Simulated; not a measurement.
# Na4OI, PBE: a self-consistent calculation at fixed positions

Program: an electronic-structure code (development build), plane waves with its own PAW datasets. The cell is a crystal's, with a point defect. It was generated, and needn't be a real material.

## Input

Lengths are in Å, energies in eV and positions fractional. Keys for the starting density, mixing and convergence are left out.

```yaml
crystal:
  lattice:
    - [0.085778, 4.590776, -0.023298]
    - [4.58851, 0.085778, -0.149108]
    - [2.592438, 2.378166, -8.029981]
  atoms:
    - { symbol: Na, position: [0.498419, 0.005708, 0.003949] }
    - { symbol: Na, position: [0.989581, 0.495406, 0.994701] }
    - { symbol: Na, position: [0.153631, 0.143097, 0.71358] }
    - { symbol: Na, position: [0.863179, 0.85561, 0.275091] }
    - { symbol: O, position: [0.012105, 0.976111, 0.000359] }
    - { symbol: I, position: [0.343173, 0.31657, 0.308275] }
kpoints:
  mp_grid: { grid: [4, 4, 3], shift: [0.0, 0.5, 0.0] }
magnetization:
  spin_polarized: false
scf:
  occupations: { method: fermi_dirac }
  lower_state_search: "off"
hamiltonian:
  pseudopotentials: { kind: paw }
  xc: pbe
total_charge: -1
basis:
  ecutwfc: 420
```

## Result

- Free energy: -14024.6599 eV per cell, -2337.4433 eV per atom (its zero depends on the PAW datasets)
- Energy extrapolated to zero smearing: -14024.6391 eV per cell
- Valence electrons: 60
- k-points at the start of the run: 24
- Spin: not polarised

Electrons near each atom are the smooth valence density's integral over a sphere (radii in Å: Na 1.40, O 0.95, I 1.40). The spheres may overlap, only waves up to 11 Å⁻¹ are summed, and the values aren't ionic charges.

| Atom | Electrons |
|---|---|
| Na 1 | 8.44 |
| Na 2 | 8.44 |
| Na 3 | 8.32 |
| Na 4 | 8.40 |
| O 5 | 5.62 |
| I 6 | 15.21 |

Long-wave Fourier components of the smooth valence density, as its integral over the cell times exp(-iG·r), in electrons:

| h k l | d, Å | Re | Im |
|---|---|---|---|
| 0 0 1 | 7.931 | 14.0 | -14.4 |
| 0 1 1 | 4.477 | 5.99 | 9.51 |
| 1 0 1 | 4.417 | 7.76 | 10.8 |
| 1 0 0 | 4.398 | 7.43 | -11.3 |
| 0 1 0 | 4.326 | 9.41 | -11.4 |
| 0 0 2 | 3.966 | -2.79 | 7.28 |
| 0 1 2 | 3.577 | 3.56 | 3.28 |
| 1 0 2 | 3.480 | 4.03 | 3.39 |
| 1 0 -1 | 3.451 | 3.78 | -1.73 |
| 0 1 -1 | 3.356 | 3.80 | 0.57 |
| 1 1 1 | 3.303 | 15.7 | 1.84 |
| 1 -1 0 | 3.183 | 15.2 | -4.19 |
| 1 1 2 | 3.107 | -12.2 | -10.6 |
| 1 -1 -1 | 2.994 | -13.4 | 8.64 |

This state isn't known to be the ground state.
